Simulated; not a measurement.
# Ru3U, HSE06: a self-consistent calculation at fixed positions

Program: an electronic-structure code (development build), plane waves with its own PAW datasets. The cell matches entry 1538274 of the Crystallography Open Database, at 1.017 times its volume per atom.

## Input

Lengths are in Å, energies in eV and positions fractional. Keys for the starting density, mixing and convergence are left out.

```yaml
crystal:
  lattice:
    - [4.01040891, 0.0, 0.0]
    - [0.0, 4.01040891, 0.0]
    - [0.0, 0.0, 4.01040891]
  atoms:
    - { symbol: Ru, position: [0.0, 0.5, 0.5], spin: 2.0 }
    - { symbol: Ru, position: [0.5, 0.0, 0.5], spin: 2.0 }
    - { symbol: Ru, position: [0.5, 0.5, 0.0], spin: 2.0 }
    - { symbol: U, position: [0.0, 0.0, 0.0], spin: 2.0 }
kpoints:
  mp_grid: { grid: [5, 5, 5], shift: [0, 0, 0] }
magnetization:
  spin_polarized: true
scf:
  occupations: { method: fermi_dirac }
hamiltonian:
  pseudopotentials: { kind: paw }
  xc: hse06
basis:
  ecutwfc: 420
```

## Result

- Free energy: -31732.2301 eV per cell, -7933.0575 eV per atom (its zero depends on the PAW datasets)
- Energy extrapolated to zero smearing: -31732.1999 eV per cell
- Valence electrons: 62
- k-points at the start of the run: 10
- Spin: collinear
- Total spin moment of the cell: about 0.2 μB

Electrons near each atom are the smooth valence density's integral over a sphere (radii in Å: Ru 1.40, U 1.40). The spheres may overlap, only waves up to 11 Å⁻¹ are summed, and the values aren't ionic charges. The spin moments are the program's own, from other spheres that don't overlap.

| Atom | Electrons | Spin moment, μB |
|---|---|---|
| Ru 1 | 15.34 | 0.18 |
| Ru 2 | 15.34 | 0.18 |
| Ru 3 | 15.34 | 0.18 |
| U 4 | 11.12 | -0.31 |

Long-wave Fourier components of the smooth valence density, as the integral over the cell of the density times exp(-iG·r), in electrons:

| h k l | d, Å | Re | Im |
|---|---|---|---|
| 0 0 1 | 4.010 | -3.97 | 0.00 |
| 0 1 0 | 4.010 | -3.97 | 0.00 |
| 1 0 0 | 4.010 | -3.97 | 0.00 |
| 0 1 1 | 2.836 | -4.36 | 0.00 |
| 0 1 -1 | 2.836 | -4.36 | 0.00 |
| 1 0 1 | 2.836 | -4.36 | 0.00 |
| 1 0 -1 | 2.836 | -4.36 | 0.00 |
| 1 1 0 | 2.836 | -4.36 | 0.00 |
| 1 -1 0 | 2.836 | -4.36 | 0.00 |
| 1 1 1 | 2.315 | 24.4 | 0.00 |
| 1 1 -1 | 2.315 | 24.4 | 0.00 |
| 1 -1 1 | 2.315 | 24.4 | 0.00 |
| 1 -1 -1 | 2.315 | 24.4 | 0.00 |
| 0 0 2 | 2.005 | 19.0 | 0.00 |

This state isn't known to be the ground state. An open f shell has many self-consistent states, and a run often ends in a higher one.
